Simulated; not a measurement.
# Cs2Tb2S4, PBE +U: a self-consistent calculation at fixed positions

Program: an electronic-structure code (development build), plane waves with its own PAW datasets. The cell is a known structure type with other elements put in, at an estimated volume. It was generated, and needn't be a real material.

## Input

Lengths are in Å, energies in eV and positions fractional. Keys for the starting density, mixing and convergence are left out.

```yaml
crystal:
  lattice:
    - [2.06495282, 1.19220254, 7.43470456]
    - [-2.06495183, 3.57660761, 0.0]
    - [6.19485648, -1.19220254, -7.43470456]
  symmetry: { detect: false, time_reversal: true }
  atoms:
    - { symbol: Cs, position: [0.0, 0.0, 0.0] }
    - { symbol: Cs, position: [0.5, 0.0, 0.5] }
    - { symbol: Tb, position: [0.0, 0.5, 0.5], spin: 6.0 }
    - { symbol: Tb, position: [0.5, 0.5, 0.0], spin: 6.0 }
    - { symbol: S, position: [0.46926, 0.76537, 0.76537] }
    - { symbol: S, position: [0.96926, 0.76537, 0.26537] }
    - { symbol: S, position: [0.03074, 0.23463, 0.73463] }
    - { symbol: S, position: [0.53074, 0.23463, 0.23463] }
kpoints:
  mp_grid: { grid: [3, 5, 3], shift: [0.0, 0.5, 0.5] }
magnetization:
  spin_polarized: true
scf:
  occupations: { method: fermi_dirac }
  lower_state_search: standard
hamiltonian:
  pseudopotentials: { kind: paw }
  xc: pbe
  hubbard:
    projectors: all-electron-ortho-atomic
    sites: [{ species: Tb, l: f, u_eff: 3.16 }]
    double_counting: amf
basis:
  ecutwfc: 420
```

## Result

- Free energy: -34853.7280 eV per cell, -4356.7160 eV per atom (its zero depends on the PAW datasets)
- Energy extrapolated to zero smearing: -34853.7274 eV per cell
- Valence electrons: 80
- k-points at the start of the run: 23
- Spin: collinear
- Total spin moment of the cell: about 0.0 μB

Electrons near each atom are the smooth valence density's integral over a sphere (radii in Å: Cs 1.40, Tb 1.40, S 1.32). The spheres may overlap, only waves up to 11 Å⁻¹ are summed, and the values aren't ionic charges. The spin moments are the program's own, from other spheres that don't overlap.

| Atom | Electrons | Spin moment, μB |
|---|---|---|
| Cs 1 | 6.76 | 0.00 |
| Cs 2 | 6.76 | 0.00 |
| Tb 3 | 16.63 | 5.89 |
| Tb 4 | 16.63 | -5.89 |
| S 5 | 5.39 | 0.00 |
| S 6 | 5.38 | 0.00 |
| S 7 | 5.38 | 0.00 |
| S 8 | 5.39 | 0.00 |

Long-wave Fourier components of the smooth valence density, as its integral over the cell times exp(-iG·r), in electrons:

| h k l | d, Å | Re | Im |
|---|---|---|---|
| 1 0 -1 | 7.435 | -25.6 | 0.00 |
| 2 0 -2 | 3.717 | 22.8 | 0.00 |
| 0 1 0 | 3.531 | -16.3 | 0.00 |
| 1 0 1 | 3.531 | -16.2 | 0.00 |
| 0 1 -2 | 3.531 | -16.3 | 0.00 |
| 1 1 -1 | 3.406 | 19.8 | 0.00 |
| 0 0 2 | 3.406 | 19.8 | 0.00 |
| 1 -1 1 | 3.406 | 19.8 | 0.00 |
| 1 -1 -1 | 3.010 | 39.2 | 0.00 |
| 2 0 0 | 3.010 | 39.2 | 0.00 |
| 1 1 -3 | 3.010 | 39.2 | 0.00 |
| 2 1 -2 | 2.790 | -12.3 | 0.00 |
| 1 0 -3 | 2.790 | -12.3 | 0.00 |
| 2 -1 0 | 2.790 | -12.3 | 0.00 |

This state isn't known to be the ground state. An open f shell has many self-consistent states, and a run often ends in a higher one.
